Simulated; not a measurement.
# Si2S2I2, r2SCAN: a self-consistent calculation at fixed positions

Program: an electronic-structure code (development build), plane waves with its own PAW datasets. The cell is a known structure type with other elements put in, then strained and with its atoms displaced. It was generated, and needn't be a real material.

## Input

Lengths are in Å, energies in eV and positions fractional. Keys for the starting density, mixing and convergence are left out.

```yaml
crystal:
  lattice:
    - [3.966746, -0.001807, -0.012263]
    - [-0.001807, 3.956009, 0.004898]
    - [-0.027871, 0.011133, 9.012173]
  atoms:
    - { symbol: Si, position: [0.988714, 0.966707, 0.016482] }
    - { symbol: Si, position: [0.513087, 0.488166, 0.999006] }
    - { symbol: S, position: [0.994519, 0.543694, 0.623264] }
    - { symbol: S, position: [0.518539, 0.954584, 0.373351] }
    - { symbol: I, position: [0.991815, 0.504155, 0.263923] }
    - { symbol: I, position: [0.480085, 0.947791, 0.745185] }
kpoints:
  mp_grid: { grid: [5, 5, 2], shift: [0.5, 0.5, 0.5] }
magnetization:
  spin_polarized: false
scf:
  occupations: { method: fermi_dirac }
  lower_state_search: "off"
hamiltonian:
  pseudopotentials: { kind: paw }
  xc: r2scan
basis:
  ecutwfc: 500
```

## Result

- Free energy: -18139.6303 eV per cell, -3023.2717 eV per atom (its zero depends on the PAW datasets)
- Energy extrapolated to zero smearing: -18139.5542 eV per cell
- Valence electrons: 54
- k-points at the start of the run: 25
- Spin: not polarised

Electrons near each atom are the smooth valence density's integral over a sphere (radii in Å: Si 1.40, S 1.32, I 1.40). The spheres may overlap, only waves up to 11 Å⁻¹ are summed, and the values aren't ionic charges.

| Atom | Electrons |
|---|---|
| Si 1 | 2.93 |
| Si 2 | 2.93 |
| S 3 | 5.04 |
| S 4 | 5.04 |
| I 5 | 14.93 |
| I 6 | 14.93 |

Long-wave Fourier components of the smooth valence density, as its integral over the cell times exp(-iG·r), in electrons:

| h k l | d, Å | Re | Im |
|---|---|---|---|
| 0 0 1 | 9.012 | -2.79 | -0.36 |
| 0 0 2 | 4.506 | -21.5 | 1.06 |
| 1 0 0 | 3.967 | 0.09 | -0.05 |
| 0 1 0 | 3.956 | -0.66 | 6.54 |
| 1 0 -1 | 3.639 | -2.97 | 18.2 |
| 0 1 1 | 3.626 | -2.65 | 16.4 |
| 1 0 1 | 3.622 | 1.49 | -18.4 |
| 0 1 -1 | 3.619 | 4.00 | -18.8 |
| 0 0 3 | 3.004 | 9.00 | -0.48 |
| 1 0 -2 | 2.987 | 0.51 | 3.92 |
| 0 1 2 | 2.977 | 0.41 | -0.87 |
| 0 1 -2 | 2.969 | 0.12 | -5.62 |
| 1 0 2 | 2.968 | -0.19 | -2.08 |
| 1 -1 0 | 2.802 | -21.5 | 1.16 |

This state isn't known to be the ground state.
